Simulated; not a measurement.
# Co8B4, PBE: a self-consistent calculation at fixed positions

Program: an electronic-structure code (development build), plane waves with its own PAW datasets. The cell is strained, with displaced atoms. It was generated, and needn't be a real material.

## Input

Lengths are in Å, energies in eV and positions fractional. Keys for the starting density, mixing and convergence are left out.

```yaml
crystal:
  lattice:
    - [-5.195068, -0.009277, 4.370651]
    - [2.606887, -2.59093, 2.201957]
    - [2.600284, 2.568447, 2.183081]
  atoms:
    - { symbol: Co, position: [0.380555, 0.940238, 0.278831] }
    - { symbol: Co, position: [0.944199, 0.431097, 0.72673] }
    - { symbol: Co, position: [0.331545, 0.456981, 0.83728] }
    - { symbol: Co, position: [0.826861, 0.992299, 0.348465] }
    - { symbol: Co, position: [0.11545, 0.655018, 0.225753] }
    - { symbol: Co, position: [0.534507, 0.014433, 0.72261] }
    - { symbol: Co, position: [0.149533, 0.053652, 0.595463] }
    - { symbol: Co, position: [0.656469, 0.492014, 0.081583] }
    - { symbol: B, position: [0.140086, 0.133045, 0.146282] }
    - { symbol: B, position: [0.621433, 0.670007, 0.58914] }
    - { symbol: B, position: [0.374194, 0.359491, 0.343844] }
    - { symbol: B, position: [0.91842, 0.883521, 0.884011] }
kpoints:
  mp_grid: { grid: [3, 5, 5], shift: [0.0, 0.0, 0.0] }
magnetization:
  spin_polarized: false
scf:
  occupations: { method: fermi_dirac }
  lower_state_search: "off"
hamiltonian:
  pseudopotentials: { kind: paw }
  xc: pbe
basis:
  ecutwfc: 420
```

## Result

- Free energy: -41630.6144 eV per cell, -3469.2179 eV per atom (its zero depends on the PAW datasets)
- Energy extrapolated to zero smearing: -41630.2879 eV per cell
- Valence electrons: 148
- k-points at the start of the run: 38
- Spin: not polarised

Electrons near each atom are the smooth valence density's integral over a sphere (radii in Å: Co 1.39, B 1.15). The spheres may overlap, only waves up to 11 Å⁻¹ are summed, and the values aren't ionic charges.

| Atom | Electrons |
|---|---|
| Co 1 | 17.97 |
| Co 2 | 16.82 |
| Co 3 | 17.25 |
| Co 4 | 16.95 |
| Co 5 | 17.56 |
| Co 6 | 17.24 |
| Co 7 | 17.59 |
| Co 8 | 16.90 |
| B 9 | 3.53 |
| B 10 | 3.02 |
| B 11 | 3.20 |
| B 12 | 2.91 |

Long-wave Fourier components of the smooth valence density, as the integral over the cell of the density times exp(-iG·r), in electrons:

| h k l | d, Å | Re | Im |
|---|---|---|---|
| 1 0 0 | 6.689 | 0.05 | -12.6 |
| 0 1 0 | 4.104 | 6.89 | 1.26 |
| 0 0 1 | 4.075 | -5.23 | 0.80 |
| 1 -1 0 | 3.667 | -11.5 | -3.71 |
| 1 0 -1 | 3.658 | -16.1 | 7.32 |
| 0 1 1 | 3.354 | -12.9 | -9.30 |
| 1 1 0 | 3.350 | -5.91 | -2.68 |
| 2 0 0 | 3.345 | 1.68 | 0.16 |
| 1 0 1 | 3.326 | -10.0 | 1.44 |
| 1 -1 -1 | 3.227 | 13.2 | -9.39 |
| 1 1 1 | 2.812 | 13.6 | -13.5 |
| 2 0 -1 | 2.732 | -0.79 | -23.0 |
| 2 -1 0 | 2.732 | -3.54 | 5.69 |
| 2 -1 -1 | 2.600 | -41.2 | -3.90 |

This state isn't known to be the ground state. Spin polarisation was switched off, and a magnetic state may lie much lower.
